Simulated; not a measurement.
# Sr4Hf4O12Pb6F6Br6, r2SCAN: a self-consistent calculation at fixed positions

Program: an electronic-structure code (development build), plane waves with its own PAW datasets. The cell is a stack of two films. It was generated, and needn't be a real material.

## Input

Lengths are in Å, energies in eV and positions fractional. Keys for the starting density, mixing and convergence are left out.

```yaml
crystal:
  lattice:
    - [4.327966, 0.084574, 0.093433]
    - [0.084574, 3.938651, -0.099636]
    - [0.90188, -0.961756, 39.145638]
  atoms:
    - { symbol: Sr, position: [0.470405, 0.703061, 0.074088] }
    - { symbol: Sr, position: [0.488196, 0.685054, 0.172604] }
    - { symbol: Sr, position: [0.481981, 0.68401, 0.276096] }
    - { symbol: Sr, position: [0.493511, 0.690388, 0.370896] }
    - { symbol: Hf, position: [0.967741, 0.167842, 0.02646] }
    - { symbol: Hf, position: [0.964375, 0.190506, 0.125035] }
    - { symbol: Hf, position: [0.976743, 0.170128, 0.222704] }
    - { symbol: Hf, position: [0.975174, 0.194495, 0.324317] }
    - { symbol: O, position: [0.975096, 0.680357, 0.024535] }
    - { symbol: O, position: [0.982503, 0.684405, 0.124266] }
    - { symbol: O, position: [0.970186, 0.677217, 0.222855] }
    - { symbol: O, position: [0.995828, 0.688175, 0.322654] }
    - { symbol: O, position: [0.967725, 0.195999, 0.074576] }
    - { symbol: O, position: [0.987595, 0.189865, 0.172896] }
    - { symbol: O, position: [0.974329, 0.191182, 0.276265] }
    - { symbol: O, position: [0.949789, 0.178281, 0.376784] }
    - { symbol: O, position: [0.471157, 0.208424, 0.024991] }
    - { symbol: O, position: [0.452477, 0.189164, 0.125186] }
    - { symbol: O, position: [0.481844, 0.170646, 0.223117] }
    - { symbol: O, position: [0.479729, 0.176831, 0.32424] }
    - { symbol: Pb, position: [0.632095, 0.342266, 0.456628] }
    - { symbol: Pb, position: [0.651648, 0.33303, 0.652571] }
    - { symbol: Pb, position: [0.641646, 0.342447, 0.850138] }
    - { symbol: Pb, position: [0.149608, 0.840453, 0.576818] }
    - { symbol: Pb, position: [0.152393, 0.822137, 0.771817] }
    - { symbol: Pb, position: [0.153408, 0.832387, 0.967886] }
    - { symbol: F, position: [0.65198, 0.841748, 0.420163] }
    - { symbol: F, position: [0.666983, 0.825075, 0.61287] }
    - { symbol: F, position: [0.658864, 0.851558, 0.81068] }
    - { symbol: F, position: [0.142805, 0.333877, 0.418955] }
    - { symbol: F, position: [0.159944, 0.332802, 0.617301] }
    - { symbol: F, position: [0.139654, 0.343298, 0.810067] }
    - { symbol: Br, position: [0.658053, 0.30732, 0.546466] }
    - { symbol: Br, position: [0.644867, 0.301431, 0.74317] }
    - { symbol: Br, position: [0.675798, 0.340959, 0.938755] }
    - { symbol: Br, position: [0.146447, 0.820495, 0.486613] }
    - { symbol: Br, position: [0.138393, 0.838854, 0.683698] }
    - { symbol: Br, position: [0.149774, 0.840765, 0.879917] }
kpoints:
  mp_grid: { grid: [4, 5, 1], shift: [0.0, 0.0, 0.0] }
magnetization:
  spin_polarized: false
scf:
  occupations: { method: fermi_dirac, width: 0.052 }
  lower_state_search: "off"
hamiltonian:
  pseudopotentials: { kind: paw }
  xc: r2scan
basis:
  ecutwfc: 500
```

## Result

- Free energy: -177162.6630 eV per cell, -4662.1753 eV per atom (its zero depends on the PAW datasets)
- Energy extrapolated to zero smearing: -177162.6178 eV per cell
- Valence electrons: 384
- k-points at the start of the run: 11
- Spin: not polarised

Electrons near each atom are the smooth valence density's integral over a sphere (radii in Å: Sr 1.40, Hf 1.40, O 0.95, Pb 1.40, F 0.96, Br 1.40). The spheres may overlap, only waves up to 11 Å⁻¹ are summed, and the values aren't ionic charges.

| Atom | Electrons |
|---|---|
| Sr 1 | 8.00 |
| Sr 2 | 8.01 |
| Sr 3 | 8.00 |
| Sr 4 | 8.11 |
| Hf 5 | 24.82 |
| Hf 6 | 24.99 |
| Hf 7 | 24.71 |
| Hf 8 | 24.90 |
| O 9 | 5.88 |
| O 10 | 5.88 |
| O 11 | 5.87 |
| O 12 | 5.88 |
| O 13 | 5.91 |
| O 14 | 5.94 |
| O 15 | 5.87 |
| O 16 | 5.57 |
| O 17 | 5.70 |
| O 18 | 5.75 |
| O 19 | 5.73 |
| O 20 | 5.76 |
| Pb 21 | 11.75 |
| Pb 22 | 11.74 |
| Pb 23 | 11.74 |
| Pb 24 | 11.74 |
| Pb 25 | 11.75 |
| Pb 26 | 11.96 |
| F 27 | 6.77 |
| F 28 | 6.71 |
| F 29 | 6.70 |
| F 30 | 6.62 |
| F 31 | 6.71 |
| F 32 | 6.70 |
| Br 33 | 6.11 |
| Br 34 | 6.12 |
| Br 35 | 6.09 |
| Br 36 | 6.11 |
| Br 37 | 6.12 |
| Br 38 | 6.11 |

Long-wave Fourier components of the smooth valence density, as its integral over the cell times exp(-iG·r), in electrons:

| h k l | d, Å | Re | Im |
|---|---|---|---|
| 0 0 1 | 39.078 | 28.8 | -72.9 |
| 0 0 2 | 19.539 | -21.5 | -20.9 |
| 0 0 3 | 13.026 | 15.2 | -10.9 |
| 0 0 4 | 9.770 | -11.8 | -35.3 |
| 0 0 5 | 7.816 | 34.6 | -16.4 |
| 0 0 6 | 6.513 | 19.9 | 20.6 |
| 0 0 7 | 5.583 | 3.14 | -21.4 |
| 0 0 8 | 4.885 | 2.80 | 16.3 |
| 0 0 9 | 4.342 | 55.4 | -18.5 |
| 1 0 0 | 4.322 | 78.0 | 15.3 |
| 1 0 1 | 4.317 | 45.4 | -52.9 |
| 1 0 -1 | 4.274 | 22.5 | 48.1 |
| 1 0 2 | 4.261 | -11.4 | -23.7 |
| 1 0 -2 | 4.179 | -8.70 | 17.6 |

This state isn't known to be the ground state.
